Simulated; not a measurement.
# Nb2Cu4Se8K2, a composed functional: a self-consistent calculation at fixed positions

Program: an electronic-structure code (development build), plane waves with its own PAW datasets. The cell is strained, with displaced atoms. It was generated, and needn't be a real material.

## Input

Lengths are in Å, energies in eV and positions fractional. Keys for the starting density, mixing and convergence are left out.

```yaml
crystal:
  lattice:
    - [-7.551013, -0.029077, -0.008139]
    - [0.006029, -0.007747, 5.567451]
    - [0.03875, 9.23468, 2.770872]
  atoms:
    - { symbol: Nb, position: [0.747381, 0.391545, 0.23643] }
    - { symbol: Nb, position: [0.255963, 0.615542, 0.781992] }
    - { symbol: Cu, position: [0.985669, 0.472528, 0.006423] }
    - { symbol: Cu, position: [0.491679, 0.484574, 0.996442] }
    - { symbol: Se, position: [0.740914, 0.742067, 0.005178] }
    - { symbol: Se, position: [0.245797, 0.756138, 0.984811] }
    - { symbol: K, position: [0.760212, 0.958755, 0.625701] }
    - { symbol: K, position: [0.252182, 0.567551, 0.369761] }
    - { symbol: Se, position: [0.736014, 0.522682, 0.425362] }
    - { symbol: Se, position: [0.254629, 0.962824, 0.598673] }
    - { symbol: Cu, position: [0.757291, 0.873224, 0.194241] }
    - { symbol: Cu, position: [0.267904, 0.10918, 0.78635] }
    - { symbol: Se, position: [0.011496, 0.168369, 0.202689] }
    - { symbol: Se, position: [0.988968, 0.360364, 0.778908] }
    - { symbol: Se, position: [0.485313, 0.159982, 0.218129] }
    - { symbol: Se, position: [0.506534, 0.354569, 0.767612] }
kpoints:
  mp_grid: { grid: [3, 4, 2], shift: [0.5, 0.0, 0.5] }
magnetization:
  spin_polarized: false
scf:
  occupations: { method: fermi_dirac }
  lower_state_search: "off"
hamiltonian:
  pseudopotentials: { kind: paw }
  xc: { exchange: rpbe, correlation: none }
basis:
  ecutwfc: 420
```

## Result

- Free energy: -81861.0133 eV per cell, -5116.3133 eV per atom (its zero depends on the PAW datasets)
- Energy extrapolated to zero smearing: -81861.0130 eV per cell
- Valence electrons: 248
- k-points at the start of the run: 12
- Spin: not polarised

Electrons near each atom are the smooth valence density's integral over a sphere (radii in Å: Nb 1.40, Cu 1.40, Se 1.40, K 1.40). The spheres may overlap, only waves up to 11 Å⁻¹ are summed, and the values aren't ionic charges.

| Atom | Electrons |
|---|---|
| Nb 1 | 11.87 |
| Nb 2 | 11.86 |
| Cu 3 | 18.96 |
| Cu 4 | 18.81 |
| Se 5 | 15.40 |
| Se 6 | 15.39 |
| K 7 | 7.83 |
| K 8 | 7.80 |
| Se 9 | 15.44 |
| Se 10 | 15.48 |
| Cu 11 | 18.85 |
| Cu 12 | 19.12 |
| Se 13 | 15.33 |
| Se 14 | 15.16 |
| Se 15 | 15.19 |
| Se 16 | 15.28 |

Long-wave Fourier components of the smooth valence density, as its integral over the cell times exp(-iG·r), in electrons:

| h k l | d, Å | Re | Im |
|---|---|---|---|
| 0 0 1 | 9.238 | 55.6 | 3.52 |
| 1 0 0 | 7.551 | -3.67 | -0.12 |
| 1 0 -1 | 5.869 | -53.9 | 3.05 |
| 1 0 1 | 5.824 | 59.4 | -2.97 |
| 0 1 0 | 5.335 | -27.5 | -10.9 |
| 0 1 1 | 5.327 | -21.1 | 3.96 |
| 0 0 2 | 4.619 | -23.4 | -7.16 |
| 1 -1 -1 | 4.361 | -6.35 | 22.3 |
| 1 1 0 | 4.357 | -8.55 | -19.2 |
| 1 -1 0 | 4.357 | 8.62 | -18.6 |
| 1 1 1 | 4.344 | 2.07 | 14.9 |
| 0 1 -1 | 4.136 | -32.8 | 13.2 |
| 0 1 2 | 4.124 | -36.0 | 14.6 |
| 1 0 -2 | 3.954 | -12.5 | 11.3 |

This state isn't known to be the ground state.
